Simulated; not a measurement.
# Pd11Sc4B4, a composed functional: a self-consistent calculation at fixed positions

Program: an electronic-structure code (development build), plane waves with its own PAW datasets. The cell is a crystal's, with a point defect. It was generated, and needn't be a real material.

## Input

Lengths are in Å, energies in eV and positions fractional. Keys for the starting density, mixing and convergence are left out.

```yaml
crystal:
  lattice:
    - [8.028709, 0.017786, 0.104615]
    - [0.017786, 7.987006, 0.134875]
    - [0.052307, 0.067438, 4.004239]
  atoms:
    - { symbol: Pd, position: [0.998886, 0.240275, 0.493513] }
    - { symbol: Pd, position: [0.999829, 0.758019, 0.485938] }
    - { symbol: Pd, position: [0.504618, 0.248999, 0.503456] }
    - { symbol: Pd, position: [0.500289, 0.751035, 0.493517] }
    - { symbol: Pd, position: [0.253635, 0.988379, 0.503495] }
    - { symbol: Pd, position: [0.251778, 0.498046, 0.513083] }
    - { symbol: Pd, position: [0.752564, 0.99983, 0.514205] }
    - { symbol: Pd, position: [0.248239, 0.251247, 0.992905] }
    - { symbol: Pd, position: [0.247901, 0.744637, 0.999098] }
    - { symbol: Pd, position: [0.751626, 0.243779, 0.003266] }
    - { symbol: Pd, position: [0.748828, 0.747669, 0.004725] }
    - { symbol: Sc, position: [0.991295, 0.006292, 0.004629] }
    - { symbol: Sc, position: [0.996086, 0.501165, 0.002689] }
    - { symbol: Sc, position: [0.500944, 0.003833, 0.997591] }
    - { symbol: Sc, position: [0.495377, 0.494404, 0.993087] }
    - { symbol: B, position: [0.247969, 0.242426, 0.507456] }
    - { symbol: B, position: [0.249698, 0.75208, 0.498127] }
    - { symbol: B, position: [0.752273, 0.259054, 0.483176] }
    - { symbol: B, position: [0.753155, 0.756408, 0.498194] }
kpoints:
  mp_grid: { grid: [3, 3, 5], shift: [0.5, 0.5, 0.5] }
magnetization:
  spin_polarized: false
scf:
  occupations: { method: fermi_dirac }
  lower_state_search: "off"
hamiltonian:
  pseudopotentials: { kind: paw }
  xc: { exchange: pbe, correlation: lda }
basis:
  ecutwfc: 420
```

## Result

- Free energy: -86543.6863 eV per cell, -4554.9309 eV per atom (its zero depends on the PAW datasets)
- Energy extrapolated to zero smearing: -86543.4611 eV per cell
- Valence electrons: 254
- k-points at the start of the run: 23
- Spin: not polarised

Electrons near each atom are the smooth valence density's integral over a sphere (radii in Å: Pd 1.40, Sc 1.40, B 1.15). The spheres may overlap, only waves up to 11 Å⁻¹ are summed, and the values aren't ionic charges.

| Atom | Electrons |
|---|---|
| Pd 1 | 17.90 |
| Pd 2 | 17.89 |
| Pd 3 | 17.85 |
| Pd 4 | 17.83 |
| Pd 5 | 17.96 |
| Pd 6 | 17.85 |
| Pd 7 | 17.93 |
| Pd 8 | 17.89 |
| Pd 9 | 17.89 |
| Pd 10 | 17.89 |
| Pd 11 | 17.84 |
| Sc 12 | 9.73 |
| Sc 13 | 9.56 |
| Sc 14 | 9.69 |
| Sc 15 | 9.60 |
| B 16 | 3.76 |
| B 17 | 3.98 |
| B 18 | 3.57 |
| B 19 | 3.64 |

Long-wave Fourier components of the smooth valence density, as its integral over the cell times exp(-iG·r), in electrons:

| h k l | d, Å | Re | Im |
|---|---|---|---|
| 1 0 0 | 8.027 | 0.27 | -15.6 |
| 0 1 0 | 7.984 | 18.7 | 0.15 |
| 1 1 0 | 5.671 | 3.07 | 17.2 |
| 1 -1 0 | 5.650 | 0.17 | 17.3 |
| 2 0 0 | 4.013 | -18.7 | 1.84 |
| 0 0 1 | 4.002 | -18.5 | 0.56 |
| 0 2 0 | 3.992 | -46.5 | -0.42 |
| 0 1 1 | 3.627 | -13.1 | -1.46 |
| 1 0 1 | 3.619 | 2.41 | 10.9 |
| 2 1 0 | 3.591 | -11.4 | -0.75 |
| 2 -1 0 | 3.580 | -11.2 | 2.18 |
| 1 2 0 | 3.580 | 2.02 | -14.3 |
| 1 -2 0 | 3.569 | -3.08 | -11.9 |
| 1 0 -1 | 3.545 | -1.27 | 15.2 |

This state isn't known to be the ground state.
